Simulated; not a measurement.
# Pt, PBEsol: a self-consistent calculation at fixed positions

Program: an electronic-structure code (development build), plane waves with its own PAW datasets. The system is an isolated atom, molecule or cluster in a periodic box.

## Input

Lengths are in Å, energies in eV and positions fractional. Keys for the starting density, mixing and convergence are left out.

```yaml
crystal:
  lattice:
    - [11.257884, 0.0, 0.0]
    - [0.0, 11.291203, 0.0]
    - [0.0, 0.0, 11.568133]
  atoms:
    - { symbol: Pt, position: [0.33254, 0.878747, 0.276261] }
kpoints:
  mp_grid: { grid: [1, 1, 1], shift: [0.0, 0.0, 0.0] }
magnetization:
  spin_polarized: false
scf:
  occupations: { method: fermi_dirac, width: 0.0438 }
  lower_state_search: "off"
hamiltonian:
  pseudopotentials: { kind: paw }
  xc: pbesol
basis:
  ecutwfc: 420
```

## Result

- Free energy: -12377.1260 eV per cell, -12377.1260 eV per atom (its zero depends on the PAW datasets)
- Energy extrapolated to zero smearing: -12377.0456 eV per cell
- Valence electrons: 18
- k-points at the start of the run: 1
- Spin: not polarised

Electrons near each atom are the smooth valence density's integral over a sphere (radii in Å: Pt 1.40). The spheres may overlap, only waves up to 11 Å⁻¹ are summed, and the values aren't ionic charges.

| Atom | Electrons |
|---|---|
| Pt 1 | 16.52 |

Long-wave Fourier components of the smooth valence density, as its integral over the cell times exp(-iG·r), in electrons:

| h k l | d, Å | Re | Im |
|---|---|---|---|
| 0 0 1 | 11.568 | -2.85 | -17.1 |
| 0 1 0 | 11.291 | 12.5 | 11.9 |
| 1 0 0 | 11.258 | -8.57 | -15.0 |
| 0 1 1 | 8.080 | 9.36 | -13.8 |
| 0 1 -1 | 8.080 | -13.3 | 10.0 |
| 1 0 1 | 8.068 | -12.9 | 10.5 |
| 1 0 -1 | 8.068 | 15.6 | -5.77 |
| 1 1 0 | 7.972 | 4.00 | -16.1 |
| 1 -1 0 | 7.972 | -15.9 | -4.76 |
| 1 1 1 | 6.564 | -16.0 | -1.25 |
| 1 1 -1 | 6.564 | 14.7 | 6.37 |
| 1 -1 1 | 6.564 | -2.01 | 15.9 |
| 1 -1 -1 | 6.564 | 7.05 | -14.4 |
| 0 0 2 | 5.784 | -14.7 | 5.03 |

This state isn't known to be the ground state.
